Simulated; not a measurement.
# H6PbMn2, PBE: a self-consistent calculation at fixed positions

Program: an electronic-structure code (development build), plane waves with its own PAW datasets. The cell is a known structure type with other elements put in, then strained and with its atoms displaced. It was generated, and needn't be a real material.

## Input

Lengths are in Å, energies in eV and positions fractional. Keys for the starting density, mixing and convergence are left out.

```yaml
crystal:
  lattice:
    - [-0.029204, 3.362209, 3.374818]
    - [3.349718, -0.003987, 3.349601]
    - [3.370839, 3.358113, -0.025108]
  atoms:
    - { symbol: H, position: [0.773604, 0.224995, 0.247794] }
    - { symbol: H, position: [0.185713, 0.756887, 0.300663] }
    - { symbol: H, position: [0.228206, 0.801966, 0.787097] }
    - { symbol: H, position: [0.753973, 0.220912, 0.77595] }
    - { symbol: H, position: [0.212528, 0.208869, 0.778586] }
    - { symbol: H, position: [0.754227, 0.740195, 0.285847] }
    - { symbol: Pb, position: [0.000637, 0.981878, 0.979493] }
    - { symbol: Mn, position: [0.235712, 0.286479, 0.24057], spin: 4.5 }
    - { symbol: Mn, position: [0.7621, 0.774279, 0.7549], spin: 4.5 }
kpoints:
  mp_grid: { grid: [5, 5, 5], shift: [0.5, 0.0, 0.0] }
magnetization:
  spin_polarized: true
scf:
  occupations: { method: fermi_dirac }
hamiltonian:
  pseudopotentials: { kind: paw }
  xc: pbe
basis:
  ecutwfc: 420
```

## Result

- Free energy: -19780.6595 eV per cell, -2197.8511 eV per atom (its zero depends on the PAW datasets)
- Energy extrapolated to zero smearing: -19780.6045 eV per cell
- Valence electrons: 50
- k-points at the start of the run: 63
- Spin: collinear
- Total spin moment of the cell: about 0.0 μB

Electrons near each atom are the smooth valence density's integral over a sphere (radii in Å: H 0.66, Pb 1.40, Mn 1.40). The spheres may overlap, only waves up to 11 Å⁻¹ are summed, and the values aren't ionic charges. The spin moments are the program's own, from other spheres that don't overlap.

| Atom | Electrons | Spin moment, μB |
|---|---|---|
| H 1 | 0.69 | 0.00 |
| H 2 | 0.69 | 0.00 |
| H 3 | 1.05 | 0.00 |
| H 4 | 0.79 | 0.00 |
| H 5 | 0.82 | -0.01 |
| H 6 | 0.70 | 0.00 |
| Pb 7 | 13.62 | 0.00 |
| Mn 8 | 14.07 | 3.50 |
| Mn 9 | 14.12 | -3.38 |

Long-wave Fourier components of the smooth valence density, as its integral over the cell times exp(-iG·r), in electrons:

| h k l | d, Å | Re | Im |
|---|---|---|---|
| 1 0 0 | 3.914 | 12.0 | 0.07 |
| 0 0 1 | 3.908 | 10.2 | 1.21 |
| 0 1 0 | 3.876 | 8.94 | 1.26 |
| 1 1 1 | 3.870 | 7.59 | 2.48 |
| 0 1 1 | 3.375 | -12.1 | 5.86 |
| 1 1 0 | 3.374 | -11.9 | 4.90 |
| 1 0 1 | 3.362 | -12.2 | 0.32 |
| 1 0 -1 | 2.404 | 22.4 | -0.90 |
| 1 -1 0 | 2.385 | 21.9 | 2.52 |
| 2 1 1 | 2.382 | 21.7 | -2.18 |
| 0 1 -1 | 2.382 | 22.0 | -4.47 |
| 1 1 2 | 2.379 | 21.6 | -0.22 |
| 1 2 1 | 2.369 | 20.8 | -4.13 |
| 1 -1 -1 | 2.044 | 3.05 | -1.32 |

This state isn't known to be the ground state.
